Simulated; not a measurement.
# NbH2, a composed functional: a self-consistent calculation at fixed positions

Program: an electronic-structure code (development build), plane waves with its own PAW datasets. The cell matches entry 9009022 of the Crystallography Open Database, at 1.034 times its volume per atom.

## Input

Lengths are in Å, energies in eV and positions fractional. Keys for the starting density, mixing and convergence are left out.

```yaml
crystal:
  lattice:
    - [0.0, 2.30666532, 2.30666532]
    - [2.30666532, 0.0, 2.30666532]
    - [2.30666532, 2.30666532, 0.0]
  atoms:
    - { symbol: Nb, position: [0.0, 0.0, 0.0] }
    - { symbol: H, position: [0.25, 0.25, 0.25] }
    - { symbol: H, position: [0.75, 0.75, 0.75] }
kpoints:
  mp_grid: { grid: [7, 7, 7], shift: [0.0, 0.0, 0.0] }
magnetization:
  spin_polarized: false
scf:
  occupations: { method: gaussian, width: 0.0504 }
  lower_state_search: "off"
hamiltonian:
  pseudopotentials: { kind: paw }
  xc: { exchange: rpw86, correlation: pbe }
basis:
  ecutwfc: 420
```

## Result

- Free energy: -4625.0947 eV per cell, -1541.6982 eV per atom (its zero depends on the PAW datasets)
- Energy extrapolated to zero smearing: -4625.0929 eV per cell
- Valence electrons: 15
- k-points at the start of the run: 20
- Spin: not polarised

Electrons near each atom are the smooth valence density's integral over a sphere (radii in Å: Nb 1.40, H 0.66). The spheres may overlap, only waves up to 11 Å⁻¹ are summed, and the values aren't ionic charges.

| Atom | Electrons |
|---|---|
| Nb 1 | 11.42 |
| H 2 | 0.76 |
| H 3 | 0.76 |

Long-wave Fourier components of the smooth valence density, as its integral over the cell times exp(-iG·r), in electrons:

| h k l | d, Å | Re | Im |
|---|---|---|---|
| 0 0 1 | 2.663 | 5.83 | 0.00 |
| 0 1 0 | 2.663 | 5.83 | 0.00 |
| 1 0 0 | 2.663 | 5.83 | 0.00 |
| 1 1 1 | 2.663 | 5.83 | 0.00 |
| 0 1 1 | 2.307 | 3.69 | 0.00 |
| 1 0 1 | 2.307 | 3.69 | 0.00 |
| 1 1 0 | 2.307 | 3.69 | 0.00 |
| 1 2 1 | 1.631 | 3.01 | 0.00 |
| 2 1 1 | 1.631 | 3.01 | 0.00 |
| 0 1 -1 | 1.631 | 3.01 | 0.00 |
| 1 0 -1 | 1.631 | 3.01 | 0.00 |
| 1 1 2 | 1.631 | 3.01 | 0.00 |
| 1 -1 0 | 1.631 | 3.01 | 0.00 |
| 0 2 1 | 1.391 | 1.35 | 0.00 |

This state isn't known to be the ground state.
